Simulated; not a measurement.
# La2Sn7Co2, r2SCAN: a self-consistent calculation at fixed positions

Program: an electronic-structure code (development build), plane waves with its own PAW datasets. The cell is a crystal's, with a point defect. It was generated, and needn't be a real material.

## Input

Lengths are in Å, energies in eV and positions fractional. Keys for the starting density, mixing and convergence are left out.

```yaml
crystal:
  lattice:
    - [4.647907, -0.001879, -0.000231]
    - [2.329602, -13.946538, -0.026921]
    - [0.000231, -0.008935, -4.644331]
  atoms:
    - { symbol: La, position: [0.827391, 0.35675, 0.966638] }
    - { symbol: Sn, position: [0.103061, 0.825049, 0.525738] }
    - { symbol: Sn, position: [0.933466, 0.19056, 0.436069] }
    - { symbol: La, position: [0.496293, 0.008869, 0.496873] }
    - { symbol: Sn, position: [0.00418, 0.019278, 0.973274] }
    - { symbol: Sn, position: [0.277911, 0.442275, 0.527523] }
    - { symbol: Sn, position: [0.657794, 0.57123, 0.462656] }
    - { symbol: Sn, position: [0.35823, 0.187298, 0.973276] }
    - { symbol: Sn, position: [0.609434, 0.812663, 0.047672] }
    - { symbol: Co, position: [0.439878, 0.252383, 0.47707] }
    - { symbol: Co, position: [0.647061, 0.731301, 0.55522] }
kpoints:
  mp_grid: { grid: [4, 2, 4], shift: [0.0, 0.0, 0.0] }
magnetization:
  spin_polarized: false
scf:
  occupations: { method: fermi_dirac }
  lower_state_search: "off"
hamiltonian:
  pseudopotentials: { kind: paw }
  xc: r2scan
basis:
  ecutwfc: 500
```

## Result

- Free energy: -65064.4493 eV per cell, -5914.9499 eV per atom (its zero depends on the PAW datasets)
- Energy extrapolated to zero smearing: -65064.3204 eV per cell
- Valence electrons: 154
- k-points at the start of the run: 20
- Spin: not polarised

Electrons near each atom are the smooth valence density's integral over a sphere (radii in Å: La 1.40, Sn 1.40, Co 1.39). The spheres may overlap, only waves up to 11 Å⁻¹ are summed, and the values aren't ionic charges.

| Atom | Electrons |
|---|---|
| La 1 | 8.17 |
| Sn 2 | 12.21 |
| Sn 3 | 12.46 |
| La 4 | 8.24 |
| Sn 5 | 12.25 |
| Sn 6 | 12.31 |
| Sn 7 | 12.29 |
| Sn 8 | 12.43 |
| Sn 9 | 12.23 |
| Co 10 | 16.88 |
| Co 11 | 16.75 |

Long-wave Fourier components of the smooth valence density, as its integral over the cell times exp(-iG·r), in electrons:

| h k l | d, Å | Re | Im |
|---|---|---|---|
| 0 1 0 | 13.945 | 11.8 | -9.95 |
| 0 2 0 | 6.973 | -29.6 | 1.42 |
| 0 3 0 | 4.649 | -18.9 | -2.95 |
| 0 0 1 | 4.644 | -39.1 | 1.54 |
| 1 1 0 | 4.585 | -12.5 | -8.71 |
| 1 0 0 | 4.584 | -20.1 | 6.47 |
| 0 1 1 | 4.412 | 15.3 | -6.81 |
| 0 1 -1 | 4.401 | 25.3 | -5.73 |
| 1 2 0 | 4.159 | 27.2 | -3.23 |
| 1 -1 0 | 4.156 | 35.6 | -2.18 |
| 0 2 1 | 3.872 | 11.9 | 6.60 |
| 0 2 -1 | 3.858 | 18.2 | 4.16 |
| 1 3 0 | 3.572 | 5.28 | 4.35 |
| 1 -2 0 | 3.569 | 10.2 | -11.9 |

This state isn't known to be the ground state.
